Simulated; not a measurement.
# BeTe, a composed functional: a self-consistent calculation at fixed positions

Program: an electronic-structure code (development build), plane waves with its own PAW datasets. The cell is a known structure type with other elements put in, at an estimated volume, with no exact symmetry. It was generated, and needn't be a real material.

## Input

Lengths are in Å, energies in eV and positions fractional. Keys for the starting density, mixing and convergence are left out.

```yaml
crystal:
  lattice:
    - [-0.01423392, 2.81971662, 2.74721693]
    - [2.75719661, 0.01280231, 2.72017968]
    - [2.73148336, 2.76696714, 0.03851556]
  atoms:
    - { symbol: Be, position: [0.00413, 0.00409, 0.015631] }
    - { symbol: Te, position: [0.245828, 0.256411, 0.250563] }
kpoints:
  mp_grid: { grid: [6, 6, 6], shift: [0.0, 0.0, 0.0] }
magnetization:
  spin_polarized: false
scf:
  occupations: { method: fermi_dirac }
  lower_state_search: "off"
hamiltonian:
  pseudopotentials: { kind: paw }
  xc: { exchange: { b88: 0.16, pbe: 0.84 }, correlation: lda }
basis:
  ecutwfc: 420
```

## Result

- Free energy: -7139.3551 eV per cell, -3569.6775 eV per atom (its zero depends on the PAW datasets)
- Energy extrapolated to zero smearing: -7139.3551 eV per cell
- Valence electrons: 18
- k-points at the start of the run: 112
- Spin: not polarised

Electrons near each atom are the smooth valence density's integral over a sphere (radii in Å: Be 1.31, Te 1.40). The spheres may overlap, only waves up to 11 Å⁻¹ are summed, and the values aren't ionic charges.

| Atom | Electrons |
|---|---|
| Be 1 | 2.12 |
| Te 2 | 14.41 |

Long-wave Fourier components of the smooth valence density, as its integral over the cell times exp(-iG·r), in electrons:

| h k l | d, Å | Re | Im |
|---|---|---|---|
| 1 0 0 | 3.212 | 0.98 | -10.0 |
| 1 1 1 | 3.190 | 0.88 | 9.88 |
| 0 1 0 | 3.170 | 0.30 | -9.93 |
| 0 0 1 | 3.131 | 0.64 | -9.88 |
| 1 0 1 | 2.786 | -8.37 | -0.26 |
| 0 1 1 | 2.751 | -8.27 | 0.34 |
| 1 1 0 | 2.714 | -8.17 | 0.09 |
| 1 -1 0 | 1.972 | 5.89 | 0.38 |
| 2 1 1 | 1.968 | 5.87 | 0.03 |
| 1 1 2 | 1.944 | 5.76 | -0.13 |
| 1 2 1 | 1.936 | 5.71 | -0.34 |
| 1 0 -1 | 1.928 | 5.71 | 0.16 |
| 0 1 -1 | 1.921 | 5.66 | -0.21 |
| 2 0 1 | 1.691 | -0.33 | 4.60 |

This state isn't known to be the ground state.
